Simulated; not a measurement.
# Mo4Li4S8, PBE: a self-consistent calculation at fixed positions

Program: an electronic-structure code (development build), plane waves with its own PAW datasets. The cell is a slab in vacuum. It was generated, and needn't be a real material.

## Input

Lengths are in Å, energies in eV and positions fractional. Keys for the starting density, mixing and convergence are left out.

```yaml
crystal:
  lattice:
    - [6.400102, 0.0, 0.0]
    - [2.744509, -6.140039, 0.0]
    - [0.0, 0.0, 17.129745]
  atoms:
    - { symbol: Mo, position: [0.273909, 0.463526, 0.159817] }
    - { symbol: Mo, position: [0.856103, 0.508359, 0.136646] }
    - { symbol: Li, position: [0.723187, 0.095866, 0.332931] }
    - { symbol: Li, position: [0.32018, 0.992604, 0.324086] }
    - { symbol: Mo, position: [0.84993, 0.902195, 0.147826] }
    - { symbol: Mo, position: [0.227743, 0.083486, 0.14022] }
    - { symbol: S, position: [0.439868, 0.120811, 0.235146] }
    - { symbol: S, position: [0.560866, 0.917755, 0.054251] }
    - { symbol: S, position: [0.914332, 0.680781, 0.270134] }
    - { symbol: S, position: [0.111327, 0.356053, 0.036494] }
    - { symbol: S, position: [0.942715, 0.11592, 0.254017] }
    - { symbol: S, position: [0.165052, 0.828842, 0.032832] }
    - { symbol: S, position: [0.420187, 0.694841, 0.242506] }
    - { symbol: S, position: [0.542733, 0.302438, 0.04605] }
    - { symbol: Li, position: [0.189647, 0.601563, 0.348091] }
    - { symbol: Li, position: [0.812399, 0.491663, 0.32902] }
kpoints:
  mp_grid: { grid: [3, 3, 1], shift: [0.0, 0.5, 0.0] }
magnetization:
  spin_polarized: false
scf:
  occupations: { method: fermi_dirac }
  lower_state_search: "off"
hamiltonian:
  pseudopotentials: { kind: paw }
  xc: pbe
basis:
  ecutwfc: 420
```

## Result

- Free energy: -27861.4457 eV per cell, -1741.3404 eV per atom (its zero depends on the PAW datasets)
- Energy extrapolated to zero smearing: -27861.2895 eV per cell
- Valence electrons: 116
- k-points at the start of the run: 5
- Spin: not polarised

Electrons near each atom are the smooth valence density's integral over a sphere (radii in Å: Mo 1.40, Li 1.40, S 1.32). The spheres may overlap, only waves up to 11 Å⁻¹ are summed, and the values aren't ionic charges.

| Atom | Electrons |
|---|---|
| Mo 1 | 12.59 |
| Mo 2 | 12.57 |
| Li 3 | 3.09 |
| Li 4 | 3.17 |
| Mo 5 | 12.51 |
| Mo 6 | 12.82 |
| S 7 | 5.67 |
| S 8 | 5.30 |
| S 9 | 5.52 |
| S 10 | 5.40 |
| S 11 | 5.43 |
| S 12 | 5.07 |
| S 13 | 5.30 |
| S 14 | 5.11 |
| Li 15 | 2.85 |
| Li 16 | 3.16 |

Long-wave Fourier components of the smooth valence density, as the integral over the cell of the density times exp(-iG·r), in electrons:

| h k l | d, Å | Re | Im |
|---|---|---|---|
| 0 0 1 | 17.130 | 50.1 | -83.0 |
| 0 0 2 | 8.565 | -21.9 | -50.8 |
| 0 1 0 | 6.140 | 2.10 | -0.39 |
| 1 0 0 | 5.843 | 11.5 | -8.43 |
| 0 1 1 | 5.780 | 1.80 | -4.35 |
| 0 1 -1 | 5.780 | -0.12 | -1.65 |
| 0 0 3 | 5.710 | -19.3 | -11.6 |
| 1 0 1 | 5.530 | 0.29 | -16.0 |
| 1 0 -1 | 5.530 | 9.08 | 2.91 |
| 1 1 0 | 5.499 | -14.9 | 5.66 |
| 1 1 1 | 5.236 | -5.40 | 13.2 |
| 1 1 -1 | 5.236 | -13.5 | -8.48 |
| 0 1 2 | 4.990 | -3.72 | -2.65 |
| 0 1 -2 | 4.990 | 2.59 | -3.42 |

This state isn't known to be the ground state.
